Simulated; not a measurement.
# Ge2Au2Y2, r2SCAN: a self-consistent calculation at fixed positions

Program: an electronic-structure code (development build), plane waves with its own PAW datasets. The cell is strained, with displaced atoms. It was generated, and needn't be a real material.

## Input

Lengths are in Å, energies in eV and positions fractional. Keys for the starting density, mixing and convergence are left out.

```yaml
crystal:
  lattice:
    - [2.255555, 3.968424, -0.015184]
    - [-2.203596, 3.938426, 0.036779]
    - [-0.086119, 0.020663, 7.40399]
  atoms:
    - { symbol: Ge, position: [0.308749, 0.408612, 0.850039] }
    - { symbol: Ge, position: [0.642988, 0.718071, 0.335763] }
    - { symbol: Au, position: [0.34466, 0.403656, 0.247579] }
    - { symbol: Au, position: [0.677528, 0.608505, 0.763775] }
    - { symbol: "Y", position: [0.023004, 0.98913, 0.04668] }
    - { symbol: "Y", position: [0.985824, 0.959852, 0.527874] }
kpoints:
  mp_grid: { grid: [5, 5, 3], shift: [0.0, 0.0, 0.5] }
magnetization:
  spin_polarized: false
scf:
  occupations: { method: fermi_dirac, width: 0.0172 }
  lower_state_search: "off"
hamiltonian:
  pseudopotentials: { kind: paw }
  xc: r2scan
basis:
  ecutwfc: 500
```

## Result

- Free energy: -42656.5492 eV per cell, -7109.4249 eV per atom (its zero depends on the PAW datasets)
- Energy extrapolated to zero smearing: -42656.5492 eV per cell
- Valence electrons: 88
- k-points at the start of the run: 38
- Spin: not polarised

Electrons near each atom are the smooth valence density's integral over a sphere (radii in Å: Ge 1.40, Au 1.40, Y 1.40). The spheres may overlap, only waves up to 11 Å⁻¹ are summed, and the values aren't ionic charges.

| Atom | Electrons |
|---|---|
| Ge 1 | 13.19 |
| Ge 2 | 13.08 |
| Au 3 | 18.05 |
| Au 4 | 18.02 |
| Y 5 | 8.92 |
| Y 6 | 8.82 |

Long-wave Fourier components of the smooth valence density, as the integral over the cell of the density times exp(-iG·r), in electrons:

| h k l | d, Å | Re | Im |
|---|---|---|---|
| 0 0 1 | 7.402 | 2.51 | -1.76 |
| 1 1 0 | 3.953 | 0.39 | 4.52 |
| 1 0 0 | 3.906 | -11.7 | -1.05 |
| 0 1 0 | 3.861 | -20.8 | 7.86 |
| 0 0 2 | 3.701 | -24.2 | 16.0 |
| 1 1 1 | 3.495 | 12.6 | 7.34 |
| 1 0 -1 | 3.480 | 8.44 | -14.0 |
| 1 1 -1 | 3.479 | -8.12 | 6.39 |
| 0 1 1 | 3.456 | -7.53 | -14.5 |
| 1 0 1 | 3.429 | -7.62 | -7.07 |
| 0 1 -1 | 3.392 | -2.79 | -3.73 |
| 1 0 -2 | 2.710 | 22.6 | 11.3 |
| 1 1 2 | 2.710 | 13.6 | -10.1 |
| 0 1 2 | 2.703 | 24.0 | -15.9 |

This state isn't known to be the ground state.
